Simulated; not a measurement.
# CaSn3, PBEsol: a self-consistent calculation at fixed positions

Program: an electronic-structure code (development build), plane waves with its own PAW datasets. The cell is a known structure type with other elements put in, then strained and with its atoms displaced. It was generated, and needn't be a real material.

## Input

Lengths are in Å, energies in eV and positions fractional. Keys for the starting density, mixing and convergence are left out.

```yaml
crystal:
  lattice:
    - [4.651901, -0.006534, 0.027929]
    - [-0.006534, 4.586517, 0.044639]
    - [0.027929, 0.044639, 4.590773]
  atoms:
    - { symbol: Ca, position: [0.946543, 0.990664, 0.998879] }
    - { symbol: Sn, position: [0.049552, 0.503526, 0.44583] }
    - { symbol: Sn, position: [0.524879, 0.992337, 0.469727] }
    - { symbol: Sn, position: [0.532464, 0.452892, 0.000863] }
kpoints:
  mp_grid: { grid: [4, 4, 4], shift: [0.5, 0.0, 0.5] }
magnetization:
  spin_polarized: false
scf:
  occupations: { method: fermi_dirac }
  lower_state_search: "off"
hamiltonian:
  pseudopotentials: { kind: paw }
  xc: pbesol
basis:
  ecutwfc: 420
```

## Result

- Free energy: -19644.2455 eV per cell, -4911.0614 eV per atom (its zero depends on the PAW datasets)
- Energy extrapolated to zero smearing: -19644.2164 eV per cell
- Valence electrons: 52
- k-points at the start of the run: 32
- Spin: not polarised

Electrons near each atom are the smooth valence density's integral over a sphere (radii in Å: Ca 1.40, Sn 1.40). The spheres may overlap, only waves up to 11 Å⁻¹ are summed, and the values aren't ionic charges.

| Atom | Electrons |
|---|---|
| Ca 1 | 8.64 |
| Sn 2 | 12.27 |
| Sn 3 | 12.29 |
| Sn 4 | 12.30 |

Long-wave Fourier components of the smooth valence density, as its integral over the cell times exp(-iG·r), in electrons:

| h k l | d, Å | Re | Im |
|---|---|---|---|
| 1 0 0 | 4.652 | -3.93 | 3.09 |
| 0 0 1 | 4.590 | -2.51 | -5.65 |
| 0 1 0 | 4.586 | -2.88 | -1.95 |
| 1 0 1 | 3.287 | -2.94 | 3.91 |
| 0 1 1 | 3.276 | -2.62 | -1.47 |
| 1 -1 0 | 3.271 | -3.56 | 1.76 |
| 1 1 0 | 3.261 | -2.74 | 6.93 |
| 1 0 -1 | 3.248 | -1.67 | 6.01 |
| 0 1 -1 | 3.213 | -2.85 | -4.08 |
| 1 1 1 | 2.687 | 26.7 | 3.27 |
| 1 -1 -1 | 2.670 | 23.9 | -9.21 |
| 1 -1 1 | 2.657 | 25.6 | -1.83 |
| 1 1 -1 | 2.631 | 24.2 | -4.01 |
| 2 0 0 | 2.326 | 20.2 | -5.40 |

This state isn't known to be the ground state.
